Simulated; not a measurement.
# P8Pa6, a composed functional: a self-consistent calculation at fixed positions

Program: an electronic-structure code (development build), plane waves with its own PAW datasets. The cell is strained, with displaced atoms. It was generated, and needn't be a real material.

## Input

Lengths are in Å, energies in eV and positions fractional. Keys for the starting density, mixing and convergence are left out.

```yaml
crystal:
  lattice:
    - [-4.152582, 4.235263, 4.222857]
    - [4.11999, -4.21388, 4.168882]
    - [4.109073, 4.17037, -4.201474]
  atoms:
    - { symbol: P, position: [0.166306, 0.185529, 0.17785] }
    - { symbol: P, position: [0.800235, 0.486886, 0.933719] }
    - { symbol: P, position: [0.452397, 0.947936, 0.286414] }
    - { symbol: P, position: [0.005028, 0.848395, 0.529165] }
    - { symbol: P, position: [0.323319, 0.470219, 0.982727] }
    - { symbol: P, position: [0.636416, 0.60821, 0.641989] }
    - { symbol: P, position: [0.007718, 0.345867, 0.515554] }
    - { symbol: P, position: [0.499505, 0.018684, 0.845812] }
    - { symbol: Pa, position: [0.227597, 0.632331, 0.384998] }
    - { symbol: Pa, position: [0.359942, 0.246547, 0.591932] }
    - { symbol: Pa, position: [0.737187, 0.845335, 0.099635] }
    - { symbol: Pa, position: [0.133659, 0.767676, 0.853844] }
    - { symbol: Pa, position: [0.586096, 0.35502, 0.221575] }
    - { symbol: Pa, position: [0.925471, 0.178366, 0.759134] }
kpoints:
  mp_grid: { grid: [3, 3, 3], shift: [0.0, 0.5, 0.5] }
magnetization:
  spin_polarized: false
scf:
  occupations: { method: gaussian, width: 0.0282 }
  lower_state_search: "off"
hamiltonian:
  pseudopotentials: { kind: paw }
  xc:
    exchange: { pbe: { weight: 1.0, kappa: 0.968, mu: 0.1354 } }
    correlation: lda
basis:
  ecutwfc: 420
```

## Result

- Free energy: -87562.7932 eV per cell, -6254.4852 eV per atom (its zero depends on the PAW datasets)
- Energy extrapolated to zero smearing: -87562.7877 eV per cell
- Valence electrons: 118
- k-points at the start of the run: 14
- Spin: not polarised

Electrons near each atom are the smooth valence density's integral over a sphere (radii in Å: P 1.39, Pa 1.40). The spheres may overlap, only waves up to 11 Å⁻¹ are summed, and the values aren't ionic charges.

| Atom | Electrons |
|---|---|
| P 1 | 4.87 |
| P 2 | 4.82 |
| P 3 | 4.73 |
| P 4 | 4.90 |
| P 5 | 5.00 |
| P 6 | 4.87 |
| P 7 | 4.90 |
| P 8 | 4.81 |
| Pa 9 | 9.75 |
| Pa 10 | 9.92 |
| Pa 11 | 9.71 |
| Pa 12 | 9.88 |
| Pa 13 | 9.82 |
| Pa 14 | 9.92 |

Long-wave Fourier components of the smooth valence density, as the integral over the cell of the density times exp(-iG·r), in electrons:

| h k l | d, Å | Re | Im |
|---|---|---|---|
| 1 0 0 | 5.954 | 0.29 | -7.14 |
| 0 1 -1 | 5.924 | 0.91 | 2.47 |
| 1 -1 0 | 5.911 | 2.32 | -3.03 |
| 1 0 -1 | 5.898 | -2.97 | -1.05 |
| 0 1 0 | 5.852 | -3.15 | -2.76 |
| 0 0 1 | 5.849 | 0.93 | 3.18 |
| 1 -1 1 | 4.203 | 0.86 | -0.78 |
| 1 1 -1 | 4.196 | -6.60 | -3.73 |
| 1 -1 -1 | 4.114 | 0.73 | 1.70 |
| 2 -1 0 | 3.441 | -5.63 | 16.6 |
| 2 0 -1 | 3.436 | 2.75 | -12.0 |
| 1 -2 1 | 3.420 | -3.03 | -17.2 |
| 1 1 -2 | 3.413 | -7.84 | -6.10 |
| 1 0 1 | 3.407 | 0.72 | 18.9 |

This state isn't known to be the ground state.
